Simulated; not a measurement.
# Se2K2Cu2, PBE with spin-orbit coupling: a self-consistent calculation at fixed positions

Program: an electronic-structure code (development build), plane waves with its own PAW datasets. The cell is strained, with displaced atoms. It was generated, and needn't be a real material.

## Input

Lengths are in Å, energies in eV and positions fractional. Keys for the starting density, mixing and convergence are left out.

```yaml
crystal:
  lattice:
    - [4.27838, -0.010991, -0.03686]
    - [-2.148708, 3.757622, 0.03328]
    - [-0.084127, 0.039134, 9.823948]
  atoms:
    - { symbol: Se, position: [0.333713, 0.599157, 0.258507] }
    - { symbol: Se, position: [0.725045, 0.407598, 0.745815] }
    - { symbol: K, position: [0.955389, 0.923255, 0.012344] }
    - { symbol: K, position: [0.017179, 0.937662, 0.476433] }
    - { symbol: Cu, position: [0.331934, 0.714281, 0.750912], spin: 1, spin_axis: [-0.00856, 0.00398, 0.99996] }
    - { symbol: Cu, position: [0.612547, 0.275685, 0.222288], spin: 1, spin_axis: [-0.00856, 0.00398, 0.99996] }
kpoints:
  mp_grid: { grid: [5, 5, 2], shift: [0.0, 0.0, 0.0] }
magnetization:
  noncollinear: true
  spin_orbit: true
scf:
  occupations: { method: gaussian, width: 0.0239 }
hamiltonian:
  pseudopotentials: { kind: paw_fr }
  xc: pbe
basis:
  ecutwfc: 420
```

## Result

- Free energy: -27268.6946 eV per cell, -4544.7824 eV per atom (its zero depends on the PAW datasets)
- Energy extrapolated to zero smearing: -27268.6943 eV per cell
- Valence electrons: 88
- k-points at the start of the run: 50
- Spin: spinor wavefunctions, with every site's spin moment under 0.01 μB

Electrons near each atom are the smooth valence density's integral over a sphere (radii in Å: Se 1.40, K 1.40, Cu 1.40). The spheres may overlap, only waves up to 11 Å⁻¹ are summed, and the values aren't ionic charges.

| Atom | Electrons |
|---|---|
| Se 1 | 15.11 |
| Se 2 | 15.11 |
| K 3 | 7.85 |
| K 4 | 7.84 |
| Cu 5 | 18.48 |
| Cu 6 | 18.47 |

Long-wave Fourier components of the smooth valence density, as the integral over the cell of the density times exp(-iG·r), in electrons:

| h k l | d, Å | Re | Im |
|---|---|---|---|
| 0 0 1 | 9.823 | 2.14 | -1.54 |
| 0 0 2 | 4.911 | -47.0 | -3.93 |
| 0 1 0 | 3.752 | -15.7 | 5.33 |
| 1 -1 0 | 3.724 | -15.1 | -5.90 |
| 1 0 0 | 3.708 | -16.2 | -0.98 |
| 0 1 1 | 3.514 | -16.0 | -4.76 |
| 1 -1 -1 | 3.504 | 0.52 | 7.48 |
| 0 1 -1 | 3.496 | 16.3 | 0.18 |
| 1 0 -1 | 3.482 | -3.16 | -2.77 |
| 1 -1 1 | 3.461 | -1.86 | -9.47 |
| 1 0 1 | 3.457 | -0.52 | 10.9 |
| 0 0 3 | 3.274 | -4.72 | -5.67 |
| 1 -1 -2 | 2.995 | 38.0 | -5.37 |
| 0 1 2 | 2.993 | 25.9 | 4.07 |

This state isn't known to be the ground state.
